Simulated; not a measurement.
# Mn3GaN, r2SCAN with spin-orbit coupling: a self-consistent calculation at fixed positions

Program: an electronic-structure code (development build), plane waves with its own PAW datasets. The cell is a crystal's, with a point defect. It was generated, and needn't be a real material.

## Input

Lengths are in Å, energies in eV and positions fractional. Keys for the starting density, mixing and convergence are left out.

```yaml
crystal:
  lattice:
    - [3.964371, -0.000227, 0.000265]
    - [-0.000227, 3.958911, -0.001076]
    - [0.000265, -0.001076, 3.959068]
  atoms:
    - { symbol: Mn, position: [0.026847, 0.996647, 0.003592], spin: 4.5, spin_axis: [7.0e-05, -0.00027, 1.0] }
    - { symbol: Mn, position: [0.988374, 0.491724, 0.485042], spin: 4.5, spin_axis: [7.0e-05, -0.00027, 1.0] }
    - { symbol: Mn, position: [0.482587, 0.992392, 0.497788], spin: 4.5, spin_axis: [7.0e-05, -0.00027, 1.0] }
    - { symbol: Ga, position: [0.509648, 0.497808, 0.012725] }
    - { symbol: "N", position: [0.493987, 0.486356, 0.501426] }
kpoints:
  mp_grid: { grid: [5, 5, 5], shift: [0.5, 0.5, 0.5] }
magnetization:
  noncollinear: true
  spin_orbit: true
scf:
  occupations: { method: cold, width: 0.0116 }
hamiltonian:
  pseudopotentials: { kind: paw_fr }
  xc: r2scan
basis:
  ecutwfc: 500
```

## Result

- Free energy: -15880.9179 eV per cell, -3176.1836 eV per atom (its zero depends on the PAW datasets)
- Energy extrapolated to zero smearing: -15880.9179 eV per cell
- Valence electrons: 63
- k-points at the start of the run: 125
- Spin: spinor wavefunctions
- Total spin moment of the cell: about (0.0, 0.0, 9.4) μB

Electrons near each atom are the smooth valence density's integral over a sphere (radii in Å: Mn 1.40, Ga 1.40, N 1.02). The spheres may overlap, only waves up to 11 Å⁻¹ are summed, and the values aren't ionic charges. The spin moments are the program's own, under a smooth weight round each atom that overlaps its neighbours', so an atom can show some of a neighbour's spin and they needn't add up to the total.

| Atom | Electrons | Spin moment (x, y, z), μB |
|---|---|---|
| Mn 1 | 14.28 | 0.00, 0.00, 3.34 |
| Mn 2 | 14.79 | 0.00, 0.00, 2.88 |
| Mn 3 | 14.79 | 0.00, 0.00, 2.86 |
| Ga 4 | 12.52 | 0.00, 0.00, -0.12 |
| N 5 | 5.15 | 0.00, 0.00, 0.39 |

Long-wave Fourier components of the smooth valence density, as the integral over the cell of the density times exp(-iG·r), in electrons:

| h k l | d, Å | Re | Im |
|---|---|---|---|
| 1 0 0 | 3.964 | -2.36 | -1.99 |
| 0 0 1 | 3.959 | -5.63 | -2.39 |
| 0 1 0 | 3.959 | -2.24 | -0.27 |
| 1 0 1 | 2.801 | 4.31 | -1.03 |
| 1 -1 0 | 2.801 | 1.78 | -3.53 |
| 1 0 -1 | 2.801 | 4.19 | -0.29 |
| 1 1 0 | 2.801 | 2.03 | -4.31 |
| 0 1 -1 | 2.800 | 4.34 | -0.83 |
| 0 1 1 | 2.799 | 4.25 | 1.64 |
| 1 -1 1 | 2.287 | 30.2 | -1.18 |
| 1 1 -1 | 2.287 | 30.4 | 0.32 |
| 1 1 1 | 2.286 | 30.1 | 0.60 |
| 1 -1 -1 | 2.286 | 30.4 | -1.49 |
| 2 0 0 | 1.982 | 30.5 | -0.46 |

A later search on this cell and these settings reached a state 47 meV per atom lower, so the state above isn't the ground state.
